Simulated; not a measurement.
# Zn3As2, r2SCAN with spin-orbit coupling: a self-consistent calculation at fixed positions

Program: an electronic-structure code (development build), plane waves with its own PAW datasets. The cell is a known structure type with other elements put in, then strained and with its atoms displaced. It was generated, and needn't be a real material.

## Input

Lengths are in Å, energies in eV and positions fractional. Keys for the starting density, mixing and convergence are left out.

```yaml
crystal:
  lattice:
    - [2.117339, 3.651697, 0.005735]
    - [-2.206655, 3.703264, -0.020636]
    - [0.041673, -0.013595, 6.724894]
  atoms:
    - { symbol: Zn, position: [0.991414, 0.981771, 0.028274] }
    - { symbol: As, position: [0.370657, 0.289516, 0.244867] }
    - { symbol: As, position: [0.685278, 0.639428, 0.797463] }
    - { symbol: Zn, position: [0.298848, 0.364532, 0.620857] }
    - { symbol: Zn, position: [0.653135, 0.674455, 0.365961] }
kpoints:
  mp_grid: { grid: [5, 5, 3], shift: [0.0, 0.0, 0.0] }
magnetization:
  noncollinear: true
  spin_orbit: true
scf:
  occupations: { method: fermi_dirac }
hamiltonian:
  pseudopotentials: { kind: paw_fr }
  xc: r2scan
basis:
  ecutwfc: 500
```

## Result

- Free energy: -19693.3077 eV per cell, -3938.6615 eV per atom (its zero depends on the PAW datasets)
- Energy extrapolated to zero smearing: -19693.2854 eV per cell
- Valence electrons: 66
- k-points at the start of the run: 38
- Spin: spinor wavefunctions, with every site's spin moment under 0.01 μB

Electrons near each atom are the smooth valence density's integral over a sphere (radii in Å: Zn 1.40, As 1.40). The spheres may overlap, only waves up to 11 Å⁻¹ are summed, and the values aren't ionic charges.

| Atom | Electrons |
|---|---|
| Zn 1 | 10.85 |
| As 2 | 14.12 |
| As 3 | 13.93 |
| Zn 4 | 11.09 |
| Zn 5 | 11.09 |

Long-wave Fourier components of the smooth valence density, as the integral over the cell of the density times exp(-iG·r), in electrons:

| h k l | d, Å | Re | Im |
|---|---|---|---|
| 0 0 1 | 6.724 | -0.01 | -3.12 |
| 0 1 0 | 3.766 | -11.3 | -0.01 |
| 1 0 0 | 3.688 | -11.2 | 1.47 |
| 1 1 0 | 3.677 | -11.2 | 0.78 |
| 0 0 2 | 3.362 | -11.9 | 2.26 |
| 0 1 -1 | 3.304 | 21.1 | 9.11 |
| 0 1 1 | 3.268 | 5.79 | -3.80 |
| 1 0 1 | 3.245 | 6.59 | 8.04 |
| 1 1 -1 | 3.231 | 5.59 | -0.83 |
| 1 0 -1 | 3.222 | 18.1 | 0.66 |
| 1 1 1 | 3.221 | 20.1 | -1.79 |
| 0 1 -2 | 2.524 | 30.5 | 6.75 |
| 1 0 2 | 2.495 | -1.79 | -7.22 |
| 0 1 2 | 2.493 | -2.42 | -1.41 |

This state isn't known to be the ground state.
